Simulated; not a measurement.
# Hg8Au2Li2, r2SCAN: a self-consistent calculation at fixed positions

Program: an electronic-structure code (development build), plane waves with its own PAW datasets. The cell is a known structure type with other elements put in, at an estimated volume, with no exact symmetry. It was generated, and needn't be a real material.

## Input

Lengths are in Å, energies in eV and positions fractional. Keys for the starting density, mixing and convergence are left out.

```yaml
crystal:
  lattice:
    - [10.20475646, 0.00417907, 5.33934018]
    - [0.02022803, 3.91266976, -0.0351205]
    - [-3.42416542, -0.06629443, 5.53811879]
  atoms:
    - { symbol: Hg, position: [0.124063, 0.987173, 0.301975] }
    - { symbol: Hg, position: [0.367222, 0.508106, 0.182105] }
    - { symbol: Hg, position: [0.901782, 0.996693, 0.701386] }
    - { symbol: Hg, position: [0.611212, 0.559798, 0.793149] }
    - { symbol: Au, position: [0.000847, 0.992087, 0.993824] }
    - { symbol: Au, position: [0.499301, 0.499824, 0.497233] }
    - { symbol: Hg, position: [0.149322, 0.332126, 0.823866] }
    - { symbol: Hg, position: [0.384595, 0.870993, 0.668307] }
    - { symbol: Hg, position: [0.867095, 0.670407, 0.170659] }
    - { symbol: Hg, position: [0.627796, 0.189646, 0.343385] }
    - { symbol: Li, position: [0.004247, 0.535703, 0.47708] }
    - { symbol: Li, position: [0.521651, 0.063286, 0.992351] }
kpoints:
  mp_grid: { grid: [2, 5, 3], shift: [0.5, 0.5, 0.5] }
magnetization:
  spin_polarized: false
scf:
  occupations: { method: gaussian, width: 0.033 }
  lower_state_search: "off"
hamiltonian:
  pseudopotentials: { kind: paw }
  xc: r2scan
basis:
  ecutwfc: 500
```

## Result

- Free energy: -137349.9159 eV per cell, -11445.8263 eV per atom (its zero depends on the PAW datasets)
- Energy extrapolated to zero smearing: -137349.9136 eV per cell
- Valence electrons: 204
- k-points at the start of the run: 15
- Spin: not polarised

Electrons near each atom are the smooth valence density's integral over a sphere (radii in Å: Hg 1.40, Au 1.40, Li 1.40). The spheres may overlap, only waves up to 11 Å⁻¹ are summed, and the values aren't ionic charges.

| Atom | Electrons |
|---|---|
| Hg 1 | 18.74 |
| Hg 2 | 18.65 |
| Hg 3 | 19.03 |
| Hg 4 | 18.91 |
| Au 5 | 18.75 |
| Au 6 | 18.90 |
| Hg 7 | 18.61 |
| Hg 8 | 18.81 |
| Hg 9 | 18.72 |
| Hg 10 | 18.92 |
| Li 11 | 2.79 |
| Li 12 | 2.81 |

Long-wave Fourier components of the smooth valence density, as its integral over the cell times exp(-iG·r), in electrons:

| h k l | d, Å | Re | Im |
|---|---|---|---|
| 1 0 0 | 11.488 | -1.73 | -4.32 |
| 0 0 1 | 6.493 | -1.02 | 2.15 |
| 1 0 -1 | 5.835 | 34.1 | -0.15 |
| 2 0 0 | 5.744 | 39.5 | -1.00 |
| 1 0 1 | 5.487 | 35.0 | -4.62 |
| 2 0 -1 | 4.464 | -5.79 | -4.28 |
| 2 0 1 | 4.157 | -4.36 | 11.8 |
| 0 1 0 | 3.912 | 2.12 | 5.18 |
| 3 0 0 | 3.829 | -1.41 | 9.57 |
| 1 -1 0 | 3.704 | 50.8 | -2.59 |
| 1 1 0 | 3.702 | 40.5 | -0.52 |
| 3 0 -1 | 3.407 | 24.8 | 3.56 |
| 0 1 -1 | 3.382 | -0.43 | -1.90 |
| 0 1 1 | 3.321 | -3.14 | 8.25 |

This state isn't known to be the ground state.
